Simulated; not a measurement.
# Au4Pb2P4, r2SCAN: a self-consistent calculation at fixed positions

Program: an electronic-structure code (development build), plane waves with its own PAW datasets. The cell is strained, with displaced atoms. It was generated, and needn't be a real material.

## Input

Lengths are in Å, energies in eV and positions fractional. Keys for the starting density, mixing and convergence are left out.

```yaml
crystal:
  lattice:
    - [3.27699, -0.004234, 0.018588]
    - [1.645933, -5.61373, -0.011914]
    - [-0.064433, -0.041844, -11.357487]
  atoms:
    - { symbol: Au, position: [0.125156, 0.599849, 0.750747] }
    - { symbol: Au, position: [0.748266, 0.451738, 0.268691] }
    - { symbol: Au, position: [0.019438, 0.990721, 0.988191] }
    - { symbol: Au, position: [0.00029, 0.968021, 0.488675] }
    - { symbol: Pb, position: [0.503383, 0.049739, 0.755832] }
    - { symbol: Pb, position: [0.504783, 0.972097, 0.25927] }
    - { symbol: P, position: [0.192205, 0.605825, 0.955912] }
    - { symbol: P, position: [0.843761, 0.437218, 0.463554] }
    - { symbol: P, position: [0.801763, 0.380458, 0.025139] }
    - { symbol: P, position: [0.201724, 0.609672, 0.531253] }
kpoints:
  mp_grid: { grid: [6, 3, 2], shift: [0.5, 0.0, 0.5] }
magnetization:
  spin_polarized: false
scf:
  occupations: { method: fermi_dirac }
  lower_state_search: "off"
hamiltonian:
  pseudopotentials: { kind: paw }
  xc: r2scan
total_charge: -1
basis:
  ecutwfc: 500
```

## Result

- Free energy: -79518.5122 eV per cell, -7951.8512 eV per atom (its zero depends on the PAW datasets)
- Energy extrapolated to zero smearing: -79518.4546 eV per cell
- Valence electrons: 125
- k-points at the start of the run: 18
- Spin: not polarised

Electrons near each atom are the smooth valence density's integral over a sphere (radii in Å: Au 1.40, Pb 1.40, P 1.39). The spheres may overlap, only waves up to 11 Å⁻¹ are summed, and the values aren't ionic charges.

| Atom | Electrons |
|---|---|
| Au 1 | 18.02 |
| Au 2 | 18.00 |
| Au 3 | 18.23 |
| Au 4 | 18.18 |
| Pb 5 | 12.05 |
| Pb 6 | 12.04 |
| P 7 | 5.27 |
| P 8 | 5.42 |
| P 9 | 5.00 |
| P 10 | 5.83 |

Long-wave Fourier components of the smooth valence density, as its integral over the cell times exp(-iG·r), in electrons:

| h k l | d, Å | Re | Im |
|---|---|---|---|
| 0 0 1 | 11.357 | -2.37 | 0.58 |
| 0 0 2 | 5.678 | -9.25 | 11.9 |
| 0 1 0 | 5.612 | 13.7 | 8.14 |
| 0 1 1 | 5.046 | -7.88 | -1.25 |
| 0 1 -1 | 5.016 | 12.6 | -4.75 |
| 0 1 2 | 4.006 | 26.6 | 2.75 |
| 0 1 -2 | 3.977 | 26.4 | -0.69 |
| 0 0 3 | 3.786 | 5.03 | -0.32 |
| 0 1 3 | 3.149 | 1.85 | -4.24 |
| 1 1 0 | 3.148 | 12.5 | 3.49 |
| 1 0 0 | 3.143 | 20.2 | 2.23 |
| 0 1 -3 | 3.127 | -7.48 | -2.53 |
| 1 1 -1 | 3.040 | 28.6 | 3.41 |
| 1 0 -1 | 3.039 | -22.0 | -11.0 |

This state isn't known to be the ground state.
